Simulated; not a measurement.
# SnS4Cu2Zn, PBE: a self-consistent calculation at fixed positions

Program: an electronic-structure code (development build), plane waves with its own PAW datasets. The cell is a known structure type with other elements put in, then strained and with its atoms displaced. It was generated, and needn't be a real material.

## Input

Lengths are in Å, energies in eV and positions fractional. Keys for the starting density, mixing and convergence are left out.

```yaml
crystal:
  lattice:
    - [-0.017956, 5.441577, -0.009632]
    - [5.466792, -0.017956, -0.017924]
    - [2.742281, 2.72141, -5.504879]
  atoms:
    - { symbol: Sn, position: [0.509927, 0.49115, 0.006428] }
    - { symbol: S, position: [0.602595, 0.644532, 0.249402] }
    - { symbol: S, position: [0.386237, 0.894742, 0.736655] }
    - { symbol: S, position: [0.122907, 0.133509, 0.247285] }
    - { symbol: S, position: [0.898858, 0.391799, 0.742549] }
    - { symbol: Cu, position: [0.752738, 0.268342, 0.479241], spin: 1.0 }
    - { symbol: Cu, position: [0.263965, 0.755816, 0.475091], spin: 1.0 }
    - { symbol: Zn, position: [0.983629, 0.042064, 0.967964] }
kpoints:
  mp_grid: { grid: [4, 4, 4], shift: [0.0, 0.0, 0.0] }
magnetization:
  spin_polarized: true
scf:
  occupations: { method: fermi_dirac, width: 0.0839 }
hamiltonian:
  pseudopotentials: { kind: paw }
  xc: pbe
basis:
  ecutwfc: 420
```

## Result

- Free energy: -26204.7380 eV per cell, -3275.5922 eV per atom (its zero depends on the PAW datasets)
- Energy extrapolated to zero smearing: -26204.7347 eV per cell
- Valence electrons: 88
- k-points at the start of the run: 36
- Spin: collinear, with every site's spin moment under 0.01 μB

Electrons near each atom are the smooth valence density's integral over a sphere (radii in Å: Sn 1.40, S 1.32, Cu 1.40, Zn 1.40). The spheres may overlap, only waves up to 11 Å⁻¹ are summed, and the values aren't ionic charges.

| Atom | Electrons |
|---|---|
| Sn 1 | 12.46 |
| S 2 | 5.56 |
| S 3 | 5.35 |
| S 4 | 5.45 |
| S 5 | 5.58 |
| Cu 6 | 18.57 |
| Cu 7 | 18.81 |
| Zn 8 | 11.47 |

Long-wave Fourier components of the smooth valence density, as its integral over the cell times exp(-iG·r), in electrons:

| h k l | d, Å | Re | Im |
|---|---|---|---|
| 0 0 1 | 5.491 | -13.1 | -3.33 |
| 0 1 1 | 4.907 | 1.20 | -0.98 |
| 1 0 1 | 4.883 | -0.36 | 4.86 |
| 0 1 0 | 4.881 | -2.07 | -3.03 |
| 1 0 0 | 4.869 | -2.09 | 1.05 |
| 1 -1 0 | 3.869 | -13.8 | 2.69 |
| 1 1 1 | 3.844 | -13.1 | -1.72 |
| 1 -1 -1 | 3.166 | 45.9 | 8.62 |
| 1 -1 1 | 3.160 | 46.3 | -3.09 |
| 1 1 2 | 3.160 | 46.7 | 17.5 |
| 1 1 0 | 3.139 | 45.0 | -16.5 |
| 0 1 2 | 3.051 | -1.67 | 0.68 |
| 1 0 2 | 3.042 | -1.07 | 5.74 |
| 0 1 -1 | 3.033 | -0.04 | -4.74 |

This state isn't known to be the ground state.
